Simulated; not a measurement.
# Tl4O6C2, a composed functional: a self-consistent calculation at fixed positions

Program: an electronic-structure code (development build), plane waves with its own PAW datasets. The cell is a known structure type with other elements put in, at an estimated volume. It was generated, and needn't be a real material.

## Input

Lengths are in Å, energies in eV and positions fractional. Keys for the starting density, mixing and convergence are left out.

```yaml
crystal:
  lattice:
    - [5.272091, 0.0, 0.0]
    - [0.0, 10.380108, 0.0]
    - [-0.120969, 0.0, 3.534757]
  atoms:
    - { symbol: Tl, position: [0.2109, 0.0781, 0.2191] }
    - { symbol: Tl, position: [0.7891, 0.5781, 0.7809] }
    - { symbol: Tl, position: [0.7891, 0.9219, 0.7809] }
    - { symbol: Tl, position: [0.2109, 0.4219, 0.2191] }
    - { symbol: O, position: [0.982, 0.25, 0.889] }
    - { symbol: O, position: [0.018, 0.75, 0.111] }
    - { symbol: O, position: [0.39, 0.6342, 0.334] }
    - { symbol: O, position: [0.61, 0.1342, 0.666] }
    - { symbol: O, position: [0.61, 0.3658, 0.666] }
    - { symbol: O, position: [0.39, 0.8658, 0.334] }
    - { symbol: C, position: [0.27, 0.75, 0.261] }
    - { symbol: C, position: [0.73, 0.25, 0.739] }
kpoints:
  mp_grid: { grid: [4, 2, 5], shift: [0.5, 0.0, 0.0] }
magnetization:
  spin_polarized: false
scf:
  occupations: { method: gaussian, width: 0.0107 }
  lower_state_search: "off"
hamiltonian:
  pseudopotentials: { kind: paw }
  xc:
    exchange: { pbe: { weight: 1.0, kappa: 0.764, mu: 0.1506 } }
    correlation: { pbe: { weight: 1.0, beta: 0.0892 } }
basis:
  ecutwfc: 420
```

## Result

- Free energy: -49104.1133 eV per cell, -4092.0094 eV per atom (its zero depends on the PAW datasets)
- Energy extrapolated to zero smearing: -49104.1133 eV per cell
- Valence electrons: 96
- k-points at the start of the run: 20
- Spin: not polarised

Electrons near each atom are the smooth valence density's integral over a sphere (radii in Å: Tl 1.40, O 0.95, C 1.06). The spheres may overlap, only waves up to 11 Å⁻¹ are summed, and the values aren't ionic charges.

| Atom | Electrons |
|---|---|
| Tl 1 | 11.22 |
| Tl 2 | 11.22 |
| Tl 3 | 11.22 |
| Tl 4 | 11.22 |
| O 5 | 5.74 |
| O 6 | 5.74 |
| O 7 | 5.77 |
| O 8 | 5.77 |
| O 9 | 5.77 |
| O 10 | 5.77 |
| C 11 | 4.88 |
| C 12 | 4.88 |

Long-wave Fourier components of the smooth valence density, as the integral over the cell of the density times exp(-iG·r), in electrons:

| h k l | d, Å | Re | Im |
|---|---|---|---|
| 1 0 0 | 5.269 | 3.31 | 0.00 |
| 0 2 0 | 5.190 | 3.01 | 0.00 |
| 1 1 0 | 4.698 | -0.56 | 0.00 |
| 1 -1 0 | 4.698 | 0.56 | 0.00 |
| 1 2 0 | 3.697 | -2.90 | 0.00 |
| 1 -2 0 | 3.697 | -2.90 | 0.00 |
| 0 0 1 | 3.535 | 3.47 | 0.00 |
| 0 1 1 | 3.346 | 8.62 | 0.00 |
| 0 1 -1 | 3.346 | -8.62 | 0.00 |
| 1 0 -1 | 2.983 | 55.6 | 0.00 |
| 0 2 1 | 2.921 | -2.50 | 0.00 |
| 0 2 -1 | 2.921 | -2.50 | 0.00 |
| 1 3 0 | 2.892 | -24.0 | 0.00 |
| 1 -3 0 | 2.892 | 24.0 | 0.00 |

This state isn't known to be the ground state.
